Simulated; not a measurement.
# CoSnAg2S4, PBE: a self-consistent calculation at fixed positions

Program: an electronic-structure code (development build), plane waves with its own PAW datasets. The cell is a crystal's, with a point defect. It was generated, and needn't be a real material.

## Input

Lengths are in Å, energies in eV and positions fractional. Keys for the starting density, mixing and convergence are left out.

```yaml
crystal:
  lattice:
    - [0.001837, 5.775404, 0.002713]
    - [5.759339, 0.001837, -0.000416]
    - [2.880985, 2.88603, -5.506778]
  atoms:
    - { symbol: Co, position: [0.998037, 0.003252, 0.987923] }
    - { symbol: Sn, position: [0.489641, 0.507814, 0.015101] }
    - { symbol: Ag, position: [0.29608, 0.772269, 0.448961] }
    - { symbol: Ag, position: [0.764966, 0.295575, 0.439432] }
    - { symbol: S, position: [0.385641, 0.368179, 0.75049] }
    - { symbol: S, position: [0.590696, 0.075499, 0.288585] }
    - { symbol: S, position: [0.874341, 0.900762, 0.686813] }
    - { symbol: S, position: [0.165954, 0.611967, 0.258937] }
kpoints:
  mp_grid: { grid: [4, 4, 3], shift: [0.0, 0.5, 0.0] }
magnetization:
  spin_polarized: false
scf:
  occupations: { method: fermi_dirac }
  lower_state_search: "off"
hamiltonian:
  pseudopotentials: { kind: paw }
  xc: pbe
basis:
  ecutwfc: 420
```

## Result

- Free energy: -29936.9291 eV per cell, -3742.1161 eV per atom (its zero depends on the PAW datasets)
- Energy extrapolated to zero smearing: -29936.7425 eV per cell
- Valence electrons: 93
- k-points at the start of the run: 24
- Spin: not polarised

Electrons near each atom are the smooth valence density's integral over a sphere (radii in Å: Co 1.39, Sn 1.40, Ag 1.40, S 1.32). The spheres may overlap, only waves up to 11 Å⁻¹ are summed, and the values aren't ionic charges.

| Atom | Electrons |
|---|---|
| Co 1 | 15.96 |
| Sn 2 | 12.34 |
| Ag 3 | 18.63 |
| Ag 4 | 18.19 |
| S 5 | 5.28 |
| S 6 | 5.78 |
| S 7 | 5.24 |
| S 8 | 5.65 |

Long-wave Fourier components of the smooth valence density, as its integral over the cell times exp(-iG·r), in electrons:

| h k l | d, Å | Re | Im |
|---|---|---|---|
| 0 0 1 | 5.508 | -7.65 | -11.5 |
| 1 0 0 | 5.117 | -0.89 | -1.12 |
| 1 0 1 | 5.113 | 6.00 | 1.62 |
| 0 1 1 | 5.104 | 5.04 | 1.79 |
| 0 1 0 | 5.104 | 2.86 | 0.84 |
| 1 1 1 | 4.079 | -5.99 | 1.17 |
| 1 -1 0 | 4.077 | -5.32 | 2.85 |
| 1 1 0 | 3.279 | 45.9 | 1.03 |
| 1 -1 -1 | 3.278 | 45.1 | -19.1 |
| 1 1 2 | 3.277 | 47.9 | -3.21 |
| 1 -1 1 | 3.276 | 46.9 | 22.3 |
| 1 0 -1 | 3.100 | 6.76 | -4.68 |
| 1 0 2 | 3.097 | 3.11 | 0.36 |
| 0 1 2 | 3.096 | 6.10 | 2.95 |

This state isn't known to be the ground state.
